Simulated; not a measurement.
# Ba4Ti2Cl2O4, PBE +U: a self-consistent calculation at fixed positions

Program: an electronic-structure code (development build), plane waves with its own PAW datasets. The cell is a known structure type with other elements put in, at an estimated volume. It was generated, and needn't be a real material.

## Input

Lengths are in Å, energies in eV and positions fractional. Keys for the starting density, mixing and convergence are left out.

```yaml
crystal:
  lattice:
    - [4.28917346, 0.0, 0.0]
    - [-4.28917346, 7.42907595, 0.0]
    - [-2.14458673, 1.23817932, 9.82438062]
  atoms:
    - { symbol: Ba, position: [0.7475, 0.12625, 0.2425] }
    - { symbol: Ba, position: [0.7475, 0.62625, 0.2425] }
    - { symbol: Ba, position: [0.2525, 0.37375, 0.7575] }
    - { symbol: Ba, position: [0.2525, 0.87375, 0.7575] }
    - { symbol: Ti, position: [0.5, 0.25, 0.5] }
    - { symbol: Ti, position: [0.5, 0.75, 0.5] }
    - { symbol: Cl, position: [0.0, 0.0, 0.0] }
    - { symbol: Cl, position: [0.0, 0.5, 0.0] }
    - { symbol: O, position: [0.439, 0.2805, 0.317] }
    - { symbol: O, position: [0.439, 0.7805, 0.317] }
    - { symbol: O, position: [0.561, 0.2195, 0.683] }
    - { symbol: O, position: [0.561, 0.7195, 0.683] }
kpoints:
  mp_grid: { grid: [5, 3, 2], shift: [0.0, 0.5, 0.5] }
magnetization:
  spin_polarized: true
scf:
  occupations: { method: fermi_dirac }
hamiltonian:
  pseudopotentials: { kind: paw }
  xc: pbe
  hubbard:
    projectors: atomic
    sites: [{ species: Ti, l: d, u: 5.13, j: 0.42 }]
    double_counting: amf
basis:
  ecutwfc: 420
```

## Result

- Free energy: -33246.5906 eV per cell, -2770.5492 eV per atom (its zero depends on the PAW datasets)
- Energy extrapolated to zero smearing: -33246.5699 eV per cell
- Valence electrons: 102
- k-points at the start of the run: 15
- Spin: collinear
- Total spin moment of the cell: about 0.1 μB

Electrons near each atom are the smooth valence density's integral over a sphere (radii in Å: Ba 1.40, Ti 1.40, Cl 1.28, O 0.95). The spheres may overlap, only waves up to 11 Å⁻¹ are summed, and the values aren't ionic charges. The spin moments are the program's own, from other spheres that don't overlap.

| Atom | Electrons | Spin moment, μB |
|---|---|---|
| Ba 1 | 7.40 | 0.00 |
| Ba 2 | 7.40 | 0.00 |
| Ba 3 | 7.40 | 0.00 |
| Ba 4 | 7.40 | 0.00 |
| Ti 5 | 11.78 | 0.01 |
| Ti 6 | 11.78 | 0.01 |
| Cl 7 | 6.21 | 0.00 |
| Cl 8 | 6.21 | 0.00 |
| O 9 | 5.75 | 0.00 |
| O 10 | 5.75 | 0.00 |
| O 11 | 5.75 | 0.00 |
| O 12 | 5.75 | 0.00 |

Long-wave Fourier components of the smooth valence density, as its integral over the cell times exp(-iG·r), in electrons:

| h k l | d, Å | Re | Im |
|---|---|---|---|
| 0 0 1 | 9.824 | -17.5 | 0.00 |
| 0 0 2 | 4.912 | -9.49 | 0.00 |
| 0 2 0 | 3.685 | -27.1 | 0.00 |
| 1 0 0 | 3.685 | -27.0 | 0.00 |
| 1 -2 -1 | 3.685 | -27.1 | 0.00 |
| 0 2 1 | 3.602 | 21.6 | 0.00 |
| 1 0 -1 | 3.602 | 21.5 | 0.00 |
| 1 -2 0 | 3.602 | 21.5 | 0.00 |
| 0 2 -1 | 3.317 | 40.9 | 0.00 |
| 1 0 1 | 3.317 | 40.8 | 0.00 |
| 1 -2 -2 | 3.317 | 40.8 | 0.00 |
| 0 0 3 | 3.275 | 8.14 | 0.00 |
| 0 2 2 | 3.143 | -2.28 | 0.00 |
| 1 0 -2 | 3.143 | -2.19 | 0.00 |

This state isn't known to be the ground state.
